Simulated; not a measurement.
# F12Sb2Pd2, r2SCAN: a self-consistent calculation at fixed positions

Program: an electronic-structure code (development build), plane waves with its own PAW datasets. The cell is a known structure type with other elements put in, at an estimated volume. It was generated, and needn't be a real material.

## Input

Lengths are in Å, energies in eV and positions fractional. Keys for the starting density, mixing and convergence are left out.

```yaml
crystal:
  lattice:
    - [2.491404, 4.507573, 0.0]
    - [-5.189134, 0.0, 0.0]
    - [-2.341112, -1.319371, 9.949428]
  atoms:
    - { symbol: F, position: [0.3599, 0.9432, 0.1337] }
    - { symbol: F, position: [0.6401, 0.0568, 0.8663] }
    - { symbol: F, position: [0.0299, 0.4812, 0.364] }
    - { symbol: F, position: [0.9701, 0.5188, 0.636] }
    - { symbol: Sb, position: [0.5, 0.5, 0.5] }
    - { symbol: F, position: [0.7533, 0.8751, 0.3644] }
    - { symbol: F, position: [0.2467, 0.1249, 0.6356] }
    - { symbol: Sb, position: [0.0, 0.0, 0.0] }
    - { symbol: F, position: [0.427, 0.178, 0.3679] }
    - { symbol: F, position: [0.573, 0.822, 0.6321] }
    - { symbol: F, position: [0.9785, 0.2632, 0.1323] }
    - { symbol: F, position: [0.0215, 0.7368, 0.8677] }
    - { symbol: F, position: [0.6546, 0.5465, 0.1375] }
    - { symbol: F, position: [0.3454, 0.4535, 0.8625] }
    - { symbol: Pd, position: [0.70029, 0.21634, 0.25005] }
    - { symbol: Pd, position: [0.29971, 0.78366, 0.74995] }
kpoints:
  mp_grid: { grid: [4, 4, 2], shift: [0.0, 0.5, 0.5] }
magnetization:
  spin_polarized: false
scf:
  occupations: { method: fermi_dirac }
  lower_state_search: "off"
hamiltonian:
  pseudopotentials: { kind: paw }
  xc: r2scan
basis:
  ecutwfc: 500
```

## Result

- Free energy: -36680.2937 eV per cell, -2292.5184 eV per atom (its zero depends on the PAW datasets)
- Energy extrapolated to zero smearing: -36680.1549 eV per cell
- Valence electrons: 150
- k-points at the start of the run: 16
- Spin: not polarised

Electrons near each atom are the smooth valence density's integral over a sphere (radii in Å: F 0.96, Sb 1.40, Pd 1.40). The spheres may overlap, only waves up to 11 Å⁻¹ are summed, and the values aren't ionic charges.

| Atom | Electrons |
|---|---|
| F 1 | 6.73 |
| F 2 | 6.73 |
| F 3 | 6.70 |
| F 4 | 6.70 |
| Sb 5 | 12.68 |
| F 6 | 6.73 |
| F 7 | 6.73 |
| Sb 8 | 12.69 |
| F 9 | 6.72 |
| F 10 | 6.72 |
| F 11 | 6.73 |
| F 12 | 6.73 |
| F 13 | 6.70 |
| F 14 | 6.70 |
| Pd 15 | 17.80 |
| Pd 16 | 17.80 |

Long-wave Fourier components of the smooth valence density, as its integral over the cell times exp(-iG·r), in electrons:

| h k l | d, Å | Re | Im |
|---|---|---|---|
| 0 0 2 | 4.975 | -15.8 | 0.00 |
| 0 1 0 | 4.497 | 6.50 | 0.00 |
| 1 0 0 | 4.468 | -10.0 | 0.00 |
| 1 -1 -1 | 4.384 | 3.47 | 0.00 |
| 0 1 1 | 4.332 | -13.8 | 0.00 |
| 1 -1 0 | 4.299 | -12.8 | 0.00 |
| 1 0 -1 | 4.293 | -12.7 | 0.00 |
| 0 1 -1 | 3.897 | 50.5 | 0.00 |
| 1 0 1 | 3.890 | 49.0 | 0.00 |
| 1 -1 -2 | 3.776 | 48.3 | 0.00 |
| 1 -1 1 | 3.618 | -4.84 | 0.00 |
| 0 1 2 | 3.596 | -5.21 | 0.00 |
| 1 0 -2 | 3.566 | 10.1 | 0.00 |
| 0 0 3 | 3.317 | 0.06 | 0.00 |

This state isn't known to be the ground state.
